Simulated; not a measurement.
# AlS8K4, r2SCAN: a self-consistent calculation at fixed positions

Program: an electronic-structure code (development build), plane waves with its own PAW datasets. The cell is a known structure type with other elements put in, then strained and with its atoms displaced. It was generated, and needn't be a real material.

## Input

Lengths are in Å, energies in eV and positions fractional. Keys for the starting density, mixing and convergence are left out.

```yaml
crystal:
  lattice:
    - [-0.104954, 5.270538, 5.334547]
    - [5.354941, 0.02069, 5.208903]
    - [5.479275, 5.269227, -0.103644]
  atoms:
    - { symbol: Al, position: [0.005235, 0.984077, 0.000316] }
    - { symbol: S, position: [0.624878, 0.610096, 0.652449] }
    - { symbol: S, position: [0.11465, 0.624663, 0.613296] }
    - { symbol: S, position: [0.682409, 0.624207, 0.098706] }
    - { symbol: S, position: [0.600919, 0.10949, 0.635904] }
    - { symbol: S, position: [0.136324, 0.103722, 0.140705] }
    - { symbol: S, position: [0.588065, 0.142881, 0.149959] }
    - { symbol: S, position: [0.136697, 0.150559, 0.5867] }
    - { symbol: S, position: [0.145551, 0.609279, 0.126128] }
    - { symbol: K, position: [0.403144, 0.393564, 0.393508] }
    - { symbol: K, position: [0.799892, 0.405509, 0.405343] }
    - { symbol: K, position: [0.396111, 0.386575, 0.824067] }
    - { symbol: K, position: [0.387571, 0.834696, 0.381141] }
kpoints:
  mp_grid: { grid: [3, 3, 3], shift: [0.0, 0.5, 0.0] }
magnetization:
  spin_polarized: false
scf:
  occupations: { method: fermi_dirac, width: 0.0102 }
  lower_state_search: "off"
hamiltonian:
  pseudopotentials: { kind: paw }
  xc: r2scan
basis:
  ecutwfc: 500
```

## Result

- Free energy: -13947.0865 eV per cell, -1072.8528 eV per atom (its zero depends on the PAW datasets)
- Energy extrapolated to zero smearing: -13947.0832 eV per cell
- Valence electrons: 87
- k-points at the start of the run: 14
- Spin: not polarised

Electrons near each atom are the smooth valence density's integral over a sphere (radii in Å: Al 1.40, S 1.32, K 1.40). The spheres may overlap, only waves up to 11 Å⁻¹ are summed, and the values aren't ionic charges.

| Atom | Electrons |
|---|---|
| Al 1 | 1.88 |
| S 2 | 5.09 |
| S 3 | 5.05 |
| S 4 | 5.04 |
| S 5 | 5.10 |
| S 6 | 5.15 |
| S 7 | 5.10 |
| S 8 | 5.09 |
| S 9 | 5.19 |
| K 10 | 8.28 |
| K 11 | 8.24 |
| K 12 | 8.22 |
| K 13 | 8.18 |

Long-wave Fourier components of the smooth valence density, as its integral over the cell times exp(-iG·r), in electrons:

| h k l | d, Å | Re | Im |
|---|---|---|---|
| 1 0 0 | 6.263 | -14.3 | -7.87 |
| 0 0 1 | 6.260 | -13.0 | -7.97 |
| 1 1 1 | 6.105 | -12.0 | 6.43 |
| 0 1 0 | 6.073 | -13.1 | -7.84 |
| 0 1 1 | 5.466 | 6.45 | -0.13 |
| 1 1 0 | 5.320 | 4.49 | 0.31 |
| 1 0 1 | 5.260 | 5.09 | -0.08 |
| 1 0 -1 | 3.896 | 3.54 | 0.95 |
| 1 1 2 | 3.797 | 2.21 | 1.41 |
| 1 -1 0 | 3.783 | 2.31 | -5.48 |
| 2 1 1 | 3.748 | 2.12 | -1.93 |
| 1 2 1 | 3.734 | 1.84 | -2.28 |
| 0 1 -1 | 3.732 | 1.54 | 3.32 |
| 0 1 2 | 3.317 | 3.85 | -7.19 |

This state isn't known to be the ground state.
